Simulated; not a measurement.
# Br6Ir2, PBE: a self-consistent calculation at fixed positions

Program: an electronic-structure code (development build), plane waves with its own PAW datasets. The cell is strained, with displaced atoms. It was generated, and needn't be a real material.

## Input

Lengths are in Å, energies in eV and positions fractional. Keys for the starting density, mixing and convergence are left out.

```yaml
crystal:
  lattice:
    - [6.27097, 0.020374, 0.048598]
    - [3.117731, -5.426913, 0.002578]
    - [1.976999, -0.017186, -6.018237]
  atoms:
    - { symbol: Br, position: [0.426083, 0.657031, 0.24517] }
    - { symbol: Br, position: [0.922591, 0.660744, 0.76158] }
    - { symbol: Br, position: [0.585325, 0.317964, 0.77618] }
    - { symbol: Br, position: [0.077675, 0.352924, 0.227711] }
    - { symbol: Ir, position: [0.134841, 0.681185, 0.013469] }
    - { symbol: Ir, position: [0.834877, 0.332204, 0.997616] }
    - { symbol: Br, position: [0.251499, 0.96456, 0.801374] }
    - { symbol: Br, position: [0.762696, 0.017151, 0.245655] }
kpoints:
  mp_grid: { grid: [4, 4, 3], shift: [0.0, 0.5, 0.5] }
magnetization:
  spin_polarized: false
scf:
  occupations: { method: gaussian, width: 0.0132 }
  lower_state_search: "off"
hamiltonian:
  pseudopotentials: { kind: paw }
  xc: pbe
basis:
  ecutwfc: 420
```

## Result

- Free energy: -40571.0918 eV per cell, -5071.3865 eV per atom (its zero depends on the PAW datasets)
- Energy extrapolated to zero smearing: -40571.0918 eV per cell
- Valence electrons: 76
- k-points at the start of the run: 24
- Spin: not polarised

Electrons near each atom are the smooth valence density's integral over a sphere (radii in Å: Br 1.40, Ir 1.40). The spheres may overlap, only waves up to 11 Å⁻¹ are summed, and the values aren't ionic charges.

| Atom | Electrons |
|---|---|
| Br 1 | 6.07 |
| Br 2 | 6.17 |
| Br 3 | 6.11 |
| Br 4 | 6.25 |
| Ir 5 | 16.12 |
| Ir 6 | 16.01 |
| Br 7 | 6.25 |
| Br 8 | 6.17 |

Long-wave Fourier components of the smooth valence density, as the integral over the cell of the density times exp(-iG·r), in electrons:

| h k l | d, Å | Re | Im |
|---|---|---|---|
| 0 0 1 | 6.033 | 33.5 | -1.33 |
| 0 1 0 | 5.437 | -13.6 | 0.98 |
| 1 0 0 | 5.254 | 16.8 | 1.85 |
| 1 1 0 | 5.216 | 14.2 | 1.43 |
| 1 0 1 | 4.612 | 14.8 | -0.47 |
| 1 1 1 | 4.609 | 12.9 | -0.82 |
| 0 1 1 | 4.055 | -10.4 | 0.95 |
| 0 1 -1 | 4.023 | -10.8 | -0.95 |
| 1 0 -1 | 3.527 | 13.9 | 1.08 |
| 1 1 -1 | 3.505 | 9.42 | 0.01 |
| 1 -1 0 | 3.111 | -21.6 | -2.73 |
| 1 2 0 | 3.087 | -17.2 | -0.12 |
| 2 1 1 | 3.075 | 19.7 | 2.18 |
| 0 0 2 | 3.017 | 3.74 | 0.51 |

This state isn't known to be the ground state.
